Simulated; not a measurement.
# Ni2Al2, PBE: a self-consistent calculation at fixed positions

Program: an electronic-structure code (development build), plane waves with its own PAW datasets. The cell is a known structure type with other elements put in, then strained and with its atoms displaced. It was generated, and needn't be a real material.

## Input

Lengths are in Å, energies in eV and positions fractional. Keys for the starting density, mixing and convergence are left out.

```yaml
crystal:
  lattice:
    - [3.174025, -0.087576, -0.053881]
    - [1.707174, -4.696739, 0.061279]
    - [0.060723, 0.072462, -3.738239]
  atoms:
    - { symbol: Ni, position: [0.417382, 0.160947, 0.744148] }
    - { symbol: Ni, position: [0.579074, 0.852085, 0.27829] }
    - { symbol: Al, position: [0.154521, 0.720705, 0.74039] }
    - { symbol: Al, position: [0.830576, 0.312157, 0.235196] }
kpoints:
  mp_grid: { grid: [6, 4, 5], shift: [0.5, 0.0, 0.0] }
magnetization:
  spin_polarized: false
scf:
  occupations: { method: fermi_dirac }
  lower_state_search: "off"
hamiltonian:
  pseudopotentials: { kind: paw }
  xc: pbe
basis:
  ecutwfc: 420
```

## Result

- Free energy: -12755.8285 eV per cell, -3188.9571 eV per atom (its zero depends on the PAW datasets)
- Energy extrapolated to zero smearing: -12755.7925 eV per cell
- Valence electrons: 42
- k-points at the start of the run: 60
- Spin: not polarised

Electrons near each atom are the smooth valence density's integral over a sphere (radii in Å: Ni 1.38, Al 1.40). The spheres may overlap, only waves up to 11 Å⁻¹ are summed, and the values aren't ionic charges.

| Atom | Electrons |
|---|---|
| Ni 1 | 17.94 |
| Ni 2 | 17.96 |
| Al 3 | 2.23 |
| Al 4 | 2.21 |

Long-wave Fourier components of the smooth valence density, as its integral over the cell times exp(-iG·r), in electrons:

| h k l | d, Å | Re | Im |
|---|---|---|---|
| 0 1 0 | 4.645 | 17.1 | -0.64 |
| 0 0 1 | 3.735 | -3.17 | 0.23 |
| 1 1 0 | 3.051 | -23.9 | 0.68 |
| 0 1 -1 | 2.969 | -23.0 | -0.92 |
| 1 0 0 | 2.951 | -23.2 | -0.23 |
| 0 1 1 | 2.856 | 19.3 | -2.25 |
| 1 1 1 | 2.387 | -8.35 | 0.83 |
| 1 0 1 | 2.368 | 13.7 | -0.81 |
| 1 1 -1 | 2.339 | 12.7 | 0.52 |
| 0 2 0 | 2.323 | -8.49 | 0.70 |
| 1 2 0 | 2.278 | -3.10 | 0.23 |
| 1 0 -1 | 2.266 | -8.86 | -0.73 |
| 1 -1 0 | 2.157 | -1.87 | -0.09 |
| 0 2 -1 | 2.008 | -18.4 | 0.15 |

This state isn't known to be the ground state.
